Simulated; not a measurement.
# Cr, a composed functional: a self-consistent calculation at fixed positions

Program: an electronic-structure code (development build), plane waves with its own PAW datasets. The cell is a known structure type with other elements put in, at an estimated volume. It was generated, and needn't be a real material.

## Input

Lengths are in Å, energies in eV and positions fractional. Keys for the starting density, mixing and convergence are left out.

```yaml
crystal:
  lattice:
    - [0.0, 2.291437, 2.291437]
    - [2.291437, 0.0, 2.291437]
    - [2.291437, 2.291437, 0.0]
  atoms:
    - { symbol: Cr, position: [0.0, 0.0, 0.0], spin: 3.0 }
kpoints:
  mp_grid: { grid: [4, 4, 4], shift: [0, 0, 0] }
magnetization:
  spin_polarized: true
scf:
  occupations: { method: fermi_dirac, width: 0.0167 }
  lower_state_search: full
hamiltonian:
  pseudopotentials: { kind: paw }
  xc:
    exchange: pbe
    correlation: pbe
    exx: [{ coeff: 0.276, omega: 0.811 }, { coeff: 0.077 }]
basis:
  ecutwfc: 420
```

## Result

- Free energy: -3375.6339 eV per cell, -3375.6339 eV per atom (its zero depends on the PAW datasets)
- Energy extrapolated to zero smearing: -3375.6339 eV per cell
- Valence electrons: 14
- Spin: collinear
- Total spin moment of the cell: about 4.6 μB

Electrons near each atom are the smooth valence density's integral over a sphere (radii in Å: Cr 1.40). The spheres may overlap, only waves up to 11 Å⁻¹ are summed, and the values aren't ionic charges. The spin moments are the program's own, from other spheres that don't overlap.

| Atom | Electrons | Spin moment, μB |
|---|---|---|
| Cr 1 | 12.79 | 4.29 |

Long-wave Fourier components of the smooth valence density, as its integral over the cell times exp(-iG·r), in electrons:

| h k l | d, Å | Re | Im |
|---|---|---|---|
| 0 0 1 | 2.646 | 8.62 | 0.00 |
| 0 1 0 | 2.646 | 8.63 | 0.00 |
| 1 0 0 | 2.646 | 8.63 | 0.00 |
| 1 1 1 | 2.646 | 8.62 | 0.00 |
| 0 1 1 | 2.291 | 7.72 | 0.00 |
| 1 0 1 | 2.291 | 7.71 | 0.00 |
| 1 1 0 | 2.291 | 7.71 | 0.00 |
| 0 1 -1 | 1.620 | 5.21 | 0.00 |
| 1 0 -1 | 1.620 | 5.21 | 0.00 |
| 1 1 2 | 1.620 | 5.21 | 0.00 |
| 1 2 1 | 1.620 | 5.21 | 0.00 |
| 1 -1 0 | 1.620 | 5.21 | 0.00 |
| 2 1 1 | 1.620 | 5.21 | 0.00 |
| 0 1 2 | 1.382 | 3.94 | 0.00 |

This state isn't known to be the ground state.
